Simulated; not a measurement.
# Pd2Ga3InTm2, PBE: a self-consistent calculation at fixed positions

Program: an electronic-structure code (development build), plane waves with its own PAW datasets. The cell is a crystal's, with a point defect. It was generated, and needn't be a real material.

## Input

Lengths are in Å, energies in eV and positions fractional. Keys for the starting density, mixing and convergence are left out.

```yaml
crystal:
  lattice:
    - [4.558884, -0.013854, -0.019501]
    - [2.295319, -5.142367, -0.036796]
    - [0.029445, -0.035634, -6.993833]
  atoms:
    - { symbol: Pd, position: [0.7632, 0.398953, 0.754355] }
    - { symbol: Pd, position: [0.283464, 0.568909, 0.210711] }
    - { symbol: Ga, position: [0.36712, 0.22899, 0.919425] }
    - { symbol: In, position: [0.636332, 0.717149, 0.455584] }
    - { symbol: Ga, position: [0.632107, 0.739111, 0.055674] }
    - { symbol: Ga, position: [0.359007, 0.223979, 0.57559] }
    - { symbol: Tm, position: [0.104914, 0.831151, 0.781493] }
    - { symbol: Tm, position: [0.871537, 0.191919, 0.214177] }
kpoints:
  mp_grid: { grid: [4, 4, 3], shift: [0.0, 0.5, 0.0] }
magnetization:
  spin_polarized: false
scf:
  occupations: { method: fermi_dirac }
  lower_state_search: "off"
hamiltonian:
  pseudopotentials: { kind: paw }
  xc: pbe
basis:
  ecutwfc: 420
```

## Result

- Free energy: -56719.9261 eV per cell, -7089.9908 eV per atom (its zero depends on the PAW datasets)
- Energy extrapolated to zero smearing: -56719.5103 eV per cell
- Valence electrons: 134
- k-points at the start of the run: 24
- Spin: not polarised

Electrons near each atom are the smooth valence density's integral over a sphere (radii in Å: Pd 1.40, Ga 1.40, In 1.40, Tm 1.40). The spheres may overlap, only waves up to 11 Å⁻¹ are summed, and the values aren't ionic charges.

| Atom | Electrons |
|---|---|
| Pd 1 | 17.33 |
| Pd 2 | 17.38 |
| Ga 3 | 12.19 |
| In 4 | 11.57 |
| Ga 5 | 12.15 |
| Ga 6 | 11.99 |
| Tm 7 | 20.87 |
| Tm 8 | 20.87 |

Long-wave Fourier components of the smooth valence density, as its integral over the cell times exp(-iG·r), in electrons:

| h k l | d, Å | Re | Im |
|---|---|---|---|
| 0 0 1 | 6.993 | 13.3 | 4.63 |
| 0 1 0 | 5.135 | -9.39 | -4.63 |
| 1 1 0 | 4.176 | 19.0 | -4.71 |
| 0 1 1 | 4.160 | -1.58 | 7.33 |
| 1 0 0 | 4.157 | -1.77 | 1.28 |
| 0 1 -1 | 4.119 | 2.89 | -4.14 |
| 1 1 1 | 3.604 | 6.95 | -2.25 |
| 1 0 1 | 3.579 | 11.9 | 2.16 |
| 1 0 -1 | 3.568 | -4.63 | -4.39 |
| 1 1 -1 | 3.567 | 8.98 | 7.34 |
| 0 0 2 | 3.497 | -29.9 | -7.76 |
| 0 1 2 | 2.904 | -0.64 | 10.5 |
| 0 1 -2 | 2.877 | 12.5 | 1.81 |
| 1 2 0 | 2.745 | 1.35 | 6.11 |

This state isn't known to be the ground state.
